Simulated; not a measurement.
# Ga3Y3La3, r2SCAN: a self-consistent calculation at fixed positions

Program: an electronic-structure code (development build), plane waves with its own PAW datasets. The cell is a known structure type with other elements put in, at an estimated volume. It was generated, and needn't be a real material.

## Input

Lengths are in Å, energies in eV and positions fractional. Keys for the starting density, mixing and convergence are left out.

```yaml
crystal:
  lattice:
    - [7.995878, 0.0, 0.0]
    - [-3.997939, 6.924639, 0.0]
    - [0.0, 0.0, 4.83413]
  atoms:
    - { symbol: Ga, position: [0.3333, 0.6667, 0.5] }
    - { symbol: Ga, position: [0.6667, 0.3333, 0.5] }
    - { symbol: Ga, position: [0.0, 0.0, 0.0] }
    - { symbol: "Y", position: [0.2415, 0.0, 0.5] }
    - { symbol: "Y", position: [0.7585, 0.7585, 0.5] }
    - { symbol: "Y", position: [0.0, 0.2415, 0.5] }
    - { symbol: La, position: [0.57829, 0.0, 0.0] }
    - { symbol: La, position: [0.42171, 0.42171, 0.0] }
    - { symbol: La, position: [0.0, 0.57829, 0.0] }
kpoints:
  mp_grid: { grid: [3, 3, 4], shift: [0.0, 0.0, 0.0] }
magnetization:
  spin_polarized: false
scf:
  occupations: { method: fermi_dirac }
  lower_state_search: "off"
hamiltonian:
  pseudopotentials: { kind: paw }
  xc: r2scan
basis:
  ecutwfc: 500
```

## Result

- Free energy: -41748.1407 eV per cell, -4638.6823 eV per atom (its zero depends on the PAW datasets)
- Energy extrapolated to zero smearing: -41747.9449 eV per cell
- Valence electrons: 105
- k-points at the start of the run: 12
- Spin: not polarised

Electrons near each atom are the smooth valence density's integral over a sphere (radii in Å: Ga 1.40, Y 1.40, La 1.40). The spheres may overlap, only waves up to 11 Å⁻¹ are summed, and the values aren't ionic charges.

| Atom | Electrons |
|---|---|
| Ga 1 | 12.00 |
| Ga 2 | 12.00 |
| Ga 3 | 12.06 |
| Y 4 | 8.88 |
| Y 5 | 8.88 |
| Y 6 | 8.88 |
| La 7 | 8.12 |
| La 8 | 8.12 |
| La 9 | 8.12 |

Long-wave Fourier components of the smooth valence density, as its integral over the cell times exp(-iG·r), in electrons:

| h k l | d, Å | Re | Im |
|---|---|---|---|
| 0 1 0 | 6.925 | 3.52 | 0.00 |
| 1 0 0 | 6.925 | 3.52 | 0.00 |
| 1 -1 0 | 6.925 | 3.51 | 0.00 |
| 0 0 1 | 4.834 | -13.6 | 0.00 |
| 1 1 0 | 3.998 | 18.4 | -2.45 |
| 2 -1 0 | 3.998 | 18.4 | 2.45 |
| 1 -2 0 | 3.998 | 18.4 | -2.45 |
| 0 1 1 | 3.964 | 8.94 | 0.00 |
| 0 1 -1 | 3.964 | 8.94 | 0.00 |
| 1 0 1 | 3.964 | 8.94 | 0.00 |
| 1 0 -1 | 3.964 | 8.94 | 0.00 |
| 1 -1 1 | 3.964 | 8.96 | 0.00 |
| 1 -1 -1 | 3.964 | 8.96 | 0.00 |
| 0 2 0 | 3.462 | 4.41 | 0.00 |

This state isn't known to be the ground state.
